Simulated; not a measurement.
# ErS2Rb, PBE: a self-consistent calculation at fixed positions

Program: an electronic-structure code (development build), plane waves with its own PAW datasets. The cell is a slab in vacuum. It was generated, and needn't be a real material.

## Input

Lengths are in Å, energies in eV and positions fractional. Keys for the starting density, mixing and convergence are left out.

```yaml
crystal:
  lattice:
    - [4.034435, 0.0, 0.0]
    - [-1.806146, -3.477197, 0.0]
    - [0.0, 0.0, 19.410019]
  atoms:
    - { symbol: Er, position: [0.742444, 0.177891, 0.364515] }
    - { symbol: S, position: [0.77918, 0.1838, 0.036725] }
    - { symbol: S, position: [0.472861, 0.547709, 0.275534] }
    - { symbol: Rb, position: [0.131964, 0.868173, 0.150922] }
kpoints:
  mp_grid: { grid: [5, 5, 1], shift: [0.0, 0.5, 0.0] }
magnetization:
  spin_polarized: false
scf:
  occupations: { method: fermi_dirac }
  lower_state_search: "off"
hamiltonian:
  pseudopotentials: { kind: paw }
  xc: pbe
basis:
  ecutwfc: 420
```

## Result

- Free energy: -17159.0959 eV per cell, -4289.7740 eV per atom (its zero depends on the PAW datasets)
- Energy extrapolated to zero smearing: -17158.7316 eV per cell
- Valence electrons: 43
- k-points at the start of the run: 13
- Spin: not polarised

Electrons near each atom are the smooth valence density's integral over a sphere (radii in Å: Er 1.40, S 1.32, Rb 1.40). The spheres may overlap, only waves up to 11 Å⁻¹ are summed, and the values aren't ionic charges.

| Atom | Electrons |
|---|---|
| Er 1 | 19.91 |
| S 2 | 4.88 |
| S 3 | 5.27 |
| Rb 4 | 7.49 |

Long-wave Fourier components of the smooth valence density, as the integral over the cell of the density times exp(-iG·r), in electrons:

| h k l | d, Å | Re | Im |
|---|---|---|---|
| 0 0 1 | 19.410 | -4.27 | -30.6 |
| 0 0 2 | 9.705 | -5.73 | 12.3 |
| 0 0 3 | 6.470 | 15.7 | -11.5 |
| 0 0 4 | 4.853 | -16.4 | -7.25 |
| 0 0 5 | 3.882 | 6.06 | 14.6 |
| 1 0 0 | 3.580 | -0.15 | 15.0 |
| 1 0 1 | 3.521 | 12.8 | -8.41 |
| 1 0 -1 | 3.521 | -5.56 | -10.4 |
| 0 1 0 | 3.477 | 8.38 | -12.5 |
| 0 1 1 | 3.423 | -8.24 | 3.33 |
| 0 1 -1 | 3.423 | 6.59 | 13.5 |
| 1 -1 0 | 3.397 | -14.5 | 4.59 |
| 1 0 2 | 3.359 | -14.7 | -2.84 |
| 1 0 -2 | 3.359 | 19.7 | 7.35 |

This state isn't known to be the ground state. Spin polarisation was switched off, and a magnetic state may lie much lower.
